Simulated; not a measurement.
# Se4Mo4Sb2, PBE: a self-consistent calculation at fixed positions

Program: an electronic-structure code (development build), plane waves with its own PAW datasets. The cell is a known structure type with other elements put in, then strained and with its atoms displaced. It was generated, and needn't be a real material.

## Input

Lengths are in Å, energies in eV and positions fractional. Keys for the starting density, mixing and convergence are left out.

```yaml
crystal:
  lattice:
    - [6.742251, -0.002164, -0.007204]
    - [-0.001058, 3.44184, -0.055524]
    - [-2.590156, -0.156499, 9.351554]
  atoms:
    - { symbol: Se, position: [0.276413, 0.271213, 0.987377] }
    - { symbol: Se, position: [0.71927, 0.78286, 9.4e-05] }
    - { symbol: Mo, position: [0.658667, 0.24289, 0.481071] }
    - { symbol: Mo, position: [0.322668, 0.733145, 0.516164] }
    - { symbol: Sb, position: [0.004818, 0.254851, 0.335332] }
    - { symbol: Sb, position: [0.99415, 0.782779, 0.664523] }
    - { symbol: Se, position: [0.529875, 0.284286, 0.682963] }
    - { symbol: Se, position: [0.474996, 0.734001, 0.308296] }
    - { symbol: Mo, position: [0.892385, 0.277719, 0.895703] }
    - { symbol: Mo, position: [0.114295, 0.745247, 0.110115] }
kpoints:
  mp_grid: { grid: [3, 5, 2], shift: [0.5, 0.0, 0.5] }
magnetization:
  spin_polarized: false
scf:
  occupations: { method: fermi_dirac }
  lower_state_search: "off"
hamiltonian:
  pseudopotentials: { kind: paw }
  xc: pbe
basis:
  ecutwfc: 420
```

## Result

- Free energy: -54672.1422 eV per cell, -5467.2142 eV per atom (its zero depends on the PAW datasets)
- Energy extrapolated to zero smearing: -54672.0638 eV per cell
- Valence electrons: 150
- k-points at the start of the run: 15
- Spin: not polarised

Electrons near each atom are the smooth valence density's integral over a sphere (radii in Å: Se 1.40, Mo 1.40, Sb 1.40). The spheres may overlap, only waves up to 11 Å⁻¹ are summed, and the values aren't ionic charges.

| Atom | Electrons |
|---|---|
| Se 1 | 15.18 |
| Se 2 | 15.20 |
| Mo 3 | 12.76 |
| Mo 4 | 12.69 |
| Sb 5 | 13.09 |
| Sb 6 | 13.06 |
| Se 7 | 15.34 |
| Se 8 | 15.28 |
| Mo 9 | 12.77 |
| Mo 10 | 12.70 |

Long-wave Fourier components of the smooth valence density, as its integral over the cell times exp(-iG·r), in electrons:

| h k l | d, Å | Re | Im |
|---|---|---|---|
| 0 0 1 | 9.345 | -1.12 | 0.27 |
| 1 0 0 | 6.495 | -0.97 | -0.65 |
| 1 0 -1 | 6.164 | 30.0 | -0.12 |
| 1 0 1 | 4.768 | 6.50 | 0.52 |
| 0 0 2 | 4.673 | 22.3 | 1.24 |
| 1 0 -2 | 4.392 | 7.22 | -0.64 |
| 0 1 0 | 3.440 | -3.46 | -0.06 |
| 1 0 2 | 3.387 | -11.3 | 0.09 |
| 2 0 -1 | 3.360 | -22.6 | 1.93 |
| 0 1 -1 | 3.264 | -13.4 | 0.62 |
| 2 0 0 | 3.248 | 13.4 | -2.22 |
| 0 1 1 | 3.195 | 14.4 | 0.21 |
| 1 0 -3 | 3.158 | -2.77 | 3.07 |
| 0 0 3 | 3.115 | 38.7 | 4.30 |

This state isn't known to be the ground state.
